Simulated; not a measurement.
# Zr4C2S2, r2SCAN: a self-consistent calculation at fixed positions

Program: an electronic-structure code (development build), plane waves with its own PAW datasets. The cell matches entry 9008972 of the Crystallography Open Database, at 0.982 times its volume per atom.

## Input

Lengths are in Å, energies in eV and positions fractional. Keys for the starting density, mixing and convergence are left out.

```yaml
crystal:
  lattice:
    - [1.687666, 2.923122, 0.0]
    - [-1.687666, 2.923122, 0.0]
    - [0.0, 0.0, 12.036302]
  atoms:
    - { symbol: Zr, position: [0.33333, 0.33334, 0.099] }
    - { symbol: Zr, position: [0.66666, 0.66667, 0.599] }
    - { symbol: Zr, position: [0.33333, 0.33334, 0.401] }
    - { symbol: Zr, position: [0.66667, 0.66667, 0.901] }
    - { symbol: C, position: [0.0, 0.0, 0.0] }
    - { symbol: C, position: [0.0, 0.0, 0.5] }
    - { symbol: S, position: [0.66667, 0.66666, 0.25] }
    - { symbol: S, position: [0.33334, 0.33333, 0.75] }
kpoints:
  mp_grid: { grid: [6, 6, 2], shift: [0.0, 0.0, 0.0] }
magnetization:
  spin_polarized: false
scf:
  occupations: { method: fermi_dirac }
  lower_state_search: "off"
hamiltonian:
  pseudopotentials: { kind: paw }
  xc: r2scan
basis:
  ecutwfc: 500
```

## Result

- Free energy: -19107.4431 eV per cell, -2388.4304 eV per atom (its zero depends on the PAW datasets)
- Energy extrapolated to zero smearing: -19107.4255 eV per cell
- Valence electrons: 68
- k-points at the start of the run: 14
- Spin: not polarised

Electrons near each atom are the smooth valence density's integral over a sphere (radii in Å: Zr 1.40, C 1.06, S 1.32). The spheres may overlap, only waves up to 11 Å⁻¹ are summed, and the values aren't ionic charges.

| Atom | Electrons |
|---|---|
| Zr 1 | 10.30 |
| Zr 2 | 10.30 |
| Zr 3 | 10.30 |
| Zr 4 | 10.30 |
| C 5 | 3.98 |
| C 6 | 3.98 |
| S 7 | 5.63 |
| S 8 | 5.63 |

Long-wave Fourier components of the smooth valence density, as its integral over the cell times exp(-iG·r), in electrons:

| h k l | d, Å | Re | Im |
|---|---|---|---|
| 0 0 2 | 6.018 | 10.1 | 0.00 |
| 0 0 4 | 3.009 | -8.39 | 0.00 |
| 1 1 0 | 2.923 | -9.22 | 0.00 |
| 0 1 0 | 2.923 | -9.22 | 0.00 |
| 1 0 0 | 2.923 | -9.22 | 0.00 |
| 1 1 1 | 2.841 | 7.00 | 0.00 |
| 1 1 -1 | 2.841 | -7.00 | 0.00 |
| 0 1 1 | 2.841 | -7.00 | 0.00 |
| 0 1 -1 | 2.841 | 7.00 | 0.00 |
| 1 0 1 | 2.841 | -7.00 | 0.00 |
| 1 0 -1 | 2.841 | 7.00 | 0.00 |
| 1 1 2 | 2.629 | 2.99 | 0.00 |
| 1 1 -2 | 2.629 | 2.99 | 0.00 |
| 0 1 2 | 2.629 | 2.99 | 0.00 |

This state isn't known to be the ground state.
